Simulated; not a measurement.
# PSrLi2S4, a composed functional: a self-consistent calculation at fixed positions

Program: an electronic-structure code (development build), plane waves with its own PAW datasets. The cell is a known structure type with other elements put in, at an estimated volume. It was generated, and needn't be a real material.

## Input

Lengths are in Å, energies in eV and positions fractional. Keys for the starting density, mixing and convergence are left out.

```yaml
crystal:
  lattice:
    - [-3.25618, 3.25618, 3.871818]
    - [3.25618, -3.25618, 3.871818]
    - [3.25618, 3.25618, -3.871818]
  atoms:
    - { symbol: P, position: [0.0, 0.0, 0.0] }
    - { symbol: Sr, position: [0.5, 0.5, 0.0] }
    - { symbol: Li, position: [0.25, 0.75, 0.5] }
    - { symbol: Li, position: [0.75, 0.25, 0.5] }
    - { symbol: S, position: [0.03526, 0.03526, 0.4132] }
    - { symbol: S, position: [0.96474, 0.37794, 0.0] }
    - { symbol: S, position: [0.62206, 0.62206, 0.5868] }
    - { symbol: S, position: [0.37794, 0.96474, 0.0] }
kpoints:
  mp_grid: { grid: [2, 2, 3], shift: [0, 0, 0] }
magnetization:
  spin_polarized: false
scf:
  occupations: { method: fermi_dirac, width: 0.072 }
hamiltonian:
  pseudopotentials: { kind: paw }
  xc:
    exchange: pbe
    correlation: pbe
    exx: { coeff: 0.216, omega: 0.114 }
basis:
  ecutwfc: 420
```

## Result

The hybrid ran on the mesh above. Its free energy and density were then corrected to a 4×4×4 mesh, by adding the change that a PBE run showed between the two meshes.

- Free energy: -8330.2159 eV per cell, -1041.2770 eV per atom (its zero depends on the PAW datasets)
- Valence electrons: 45
- k-points at the start of the run: 6
- Spin: not polarised

Electrons near each atom are the smooth valence density's integral over a sphere (radii in Å: P 1.39, Sr 1.40, Li 1.40, S 1.32). The spheres may overlap, only waves up to 11 Å⁻¹ are summed, and the values aren't ionic charges.

| Atom | Electrons |
|---|---|
| P 1 | 4.39 |
| Sr 2 | 8.00 |
| Li 3 | 2.92 |
| Li 4 | 2.92 |
| S 5 | 5.33 |
| S 6 | 5.33 |
| S 7 | 5.33 |
| S 8 | 5.33 |

Long-wave Fourier components of the smooth valence density, as its integral over the cell times exp(-iG·r), in electrons:

| h k l | d, Å | Re | Im |
|---|---|---|---|
| 1 0 0 | 4.984 | -1.55 | 0.00 |
| 0 1 0 | 4.984 | -1.55 | 0.00 |
| 0 1 -1 | 4.984 | -1.55 | 0.00 |
| 1 0 -1 | 4.984 | -1.55 | 0.00 |
| 0 0 1 | 4.605 | 6.45 | 0.00 |
| 1 -1 0 | 4.605 | 6.45 | 0.00 |
| 1 1 -1 | 3.872 | -4.06 | 0.00 |
| 1 -1 1 | 3.256 | 0.42 | 0.00 |
| 1 -1 -1 | 3.256 | 0.42 | 0.00 |
| 1 1 0 | 2.963 | 9.42 | -8.11 |
| 0 2 -1 | 2.963 | 9.43 | 8.10 |
| 1 1 -2 | 2.963 | 9.43 | -8.09 |
| 2 0 -1 | 2.963 | 9.43 | 8.10 |
| 0 1 1 | 2.726 | -3.81 | -3.98 |

This state isn't known to be the ground state.
